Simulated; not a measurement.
# MgB2, r2SCAN: a self-consistent calculation at fixed positions

Program: an electronic-structure code (development build), plane waves with its own PAW datasets. The cell is strained, with displaced atoms. It was generated, and needn't be a real material.

## Input

Lengths are in Å, energies in eV and positions fractional. Keys for the starting density, mixing and convergence are left out.

```yaml
crystal:
  lattice:
    - [1.650399, 2.657842, -0.048033]
    - [-1.517063, 2.58086, -0.01772]
    - [-0.034564, -0.043287, 3.627855]
  atoms:
    - { symbol: Mg, position: [0.983209, 0.971529, 0.990885] }
    - { symbol: B, position: [0.379843, 0.282822, 0.515189] }
    - { symbol: B, position: [0.641274, 0.67743, 0.517777] }
kpoints:
  mp_grid: { grid: [6, 7, 5], shift: [0.5, 0.0, 0.5] }
magnetization:
  spin_polarized: false
scf:
  occupations: { method: fermi_dirac, width: 0.0181 }
  lower_state_search: "off"
hamiltonian:
  pseudopotentials: { kind: paw }
  xc: r2scan
basis:
  ecutwfc: 500
```

## Result

- Free energy: -2239.7673 eV per cell, -746.5891 eV per atom (its zero depends on the PAW datasets)
- Energy extrapolated to zero smearing: -2239.7669 eV per cell
- Valence electrons: 16
- k-points at the start of the run: 105
- Spin: not polarised

Electrons near each atom are the smooth valence density's integral over a sphere (radii in Å: Mg 1.40, B 1.15). The spheres may overlap, only waves up to 11 Å⁻¹ are summed, and the values aren't ionic charges.

| Atom | Electrons |
|---|---|
| Mg 1 | 9.21 |
| B 2 | 3.24 |
| B 3 | 3.25 |

Long-wave Fourier components of the smooth valence density, as its integral over the cell times exp(-iG·r), in electrons:

| h k l | d, Å | Re | Im |
|---|---|---|---|
| 0 0 1 | 3.627 | 3.97 | 0.85 |
| 1 0 0 | 2.769 | 5.01 | 0.85 |
| 0 1 0 | 2.650 | 5.91 | 1.11 |
| 1 1 0 | 2.616 | 5.35 | 1.82 |
| 1 0 -1 | 2.232 | 7.23 | 0.33 |
| 1 0 1 | 2.171 | 6.92 | 0.81 |
| 1 1 -1 | 2.146 | 6.45 | 1.45 |
| 0 1 1 | 2.143 | 6.19 | 1.41 |
| 0 1 -1 | 2.136 | 6.31 | 0.81 |
| 1 1 1 | 2.098 | 6.14 | 1.95 |
| 0 0 2 | 1.813 | 5.98 | 0.46 |
| 1 -1 0 | 1.582 | 4.87 | -0.36 |
| 2 1 0 | 1.560 | 4.54 | 1.81 |
| 1 0 -2 | 1.537 | 4.49 | -0.08 |

This state isn't known to be the ground state.
